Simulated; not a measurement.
# Pt8Hg4Se11, r2SCAN: a self-consistent calculation at fixed positions

Program: an electronic-structure code (development build), plane waves with its own PAW datasets. The cell is a crystal's, with a point defect. It was generated, and needn't be a real material. It carries a charge of +1 e.

## Input

Lengths are in Å, energies in eV and positions fractional. Keys for the starting density, mixing and convergence are left out.

```yaml
crystal:
  lattice:
    - [7.433549, 0.001456, -0.019857]
    - [0.001456, 7.519146, -0.009355]
    - [-0.028622, -0.013484, 10.784976]
  atoms:
    - { symbol: Pt, position: [0.998588, 0.995331, 0.009533] }
    - { symbol: Pt, position: [0.989133, 0.013137, 0.488976] }
    - { symbol: Pt, position: [0.494991, 0.992936, 8.7e-05] }
    - { symbol: Pt, position: [0.501245, 0.998017, 0.50508] }
    - { symbol: Pt, position: [0.014793, 0.483535, 0.00382] }
    - { symbol: Pt, position: [0.016294, 0.507628, 0.509897] }
    - { symbol: Pt, position: [0.497756, 0.479416, 0.994484] }
    - { symbol: Pt, position: [0.498069, 0.529204, 0.510718] }
    - { symbol: Hg, position: [0.334988, 0.67273, 0.189335] }
    - { symbol: Hg, position: [0.333519, 0.673855, 0.675602] }
    - { symbol: Hg, position: [0.656678, 0.320145, 0.320088] }
    - { symbol: Hg, position: [0.666554, 0.361789, 0.819971] }
    - { symbol: Se, position: [0.837068, 0.176147, 0.134001] }
    - { symbol: Se, position: [0.812483, 0.176691, 0.633159] }
    - { symbol: Se, position: [0.814555, 0.631681, 0.122501] }
    - { symbol: Se, position: [0.81826, 0.633853, 0.628372] }
    - { symbol: Se, position: [0.365189, 0.18934, 0.135413] }
    - { symbol: Se, position: [0.362256, 0.170376, 0.623875] }
    - { symbol: Se, position: [0.178618, 0.820418, 0.886451] }
    - { symbol: Se, position: [0.656713, 0.815622, 0.377942] }
    - { symbol: Se, position: [0.616578, 0.812975, 0.882941] }
    - { symbol: Se, position: [0.178216, 0.351201, 0.376105] }
    - { symbol: Se, position: [0.1866, 0.37383, 0.877764] }
kpoints:
  mp_grid: { grid: [3, 3, 2], shift: [0.0, 0.5, 0.0] }
magnetization:
  spin_polarized: false
scf:
  occupations: { method: fermi_dirac, width: 0.0242 }
  lower_state_search: "off"
hamiltonian:
  pseudopotentials: { kind: paw }
  xc: r2scan
total_charge: 1
basis:
  ecutwfc: 500
```

## Result

- Free energy: -215860.3356 eV per cell, -9385.2320 eV per atom (its zero depends on the PAW datasets)
- Energy extrapolated to zero smearing: -215860.3219 eV per cell
- Valence electrons: 399
- k-points at the start of the run: 10
- Spin: not polarised

Electrons near each atom are the smooth valence density's integral over a sphere (radii in Å: Pt 1.40, Hg 1.40, Se 1.40). The spheres may overlap, only waves up to 11 Å⁻¹ are summed, and the values aren't ionic charges.

| Atom | Electrons |
|---|---|
| Pt 1 | 16.96 |
| Pt 2 | 16.65 |
| Pt 3 | 17.28 |
| Pt 4 | 17.28 |
| Pt 5 | 17.36 |
| Pt 6 | 17.21 |
| Pt 7 | 16.79 |
| Pt 8 | 16.77 |
| Hg 9 | 18.43 |
| Hg 10 | 18.60 |
| Hg 11 | 18.46 |
| Hg 12 | 18.60 |
| Se 13 | 15.01 |
| Se 14 | 14.83 |
| Se 15 | 14.99 |
| Se 16 | 15.11 |
| Se 17 | 14.97 |
| Se 18 | 15.22 |
| Se 19 | 14.96 |
| Se 20 | 14.97 |
| Se 21 | 15.35 |
| Se 22 | 15.01 |
| Se 23 | 15.44 |

Long-wave Fourier components of the smooth valence density, as the integral over the cell of the density times exp(-iG·r), in electrons:

| h k l | d, Å | Re | Im |
|---|---|---|---|
| 0 0 1 | 10.785 | 10.2 | 9.21 |
| 0 1 0 | 7.519 | -31.6 | -11.2 |
| 1 0 0 | 7.434 | -32.6 | 9.71 |
| 0 1 -1 | 6.175 | 13.5 | 9.70 |
| 0 1 1 | 6.161 | -12.2 | 2.81 |
| 1 0 -1 | 6.136 | -3.47 | -10.3 |
| 1 0 1 | 6.105 | 13.0 | -12.0 |
| 0 0 2 | 5.392 | 76.9 | -17.5 |
| 1 1 0 | 5.287 | 2.87 | -3.29 |
| 1 -1 0 | 5.285 | -11.5 | 16.2 |
| 1 1 -1 | 4.758 | 5.62 | -9.95 |
| 1 -1 -1 | 4.750 | -13.3 | -2.00 |
| 1 -1 1 | 4.742 | 4.53 | -20.6 |
| 1 1 1 | 4.737 | 15.3 | 6.54 |

This state isn't known to be the ground state.
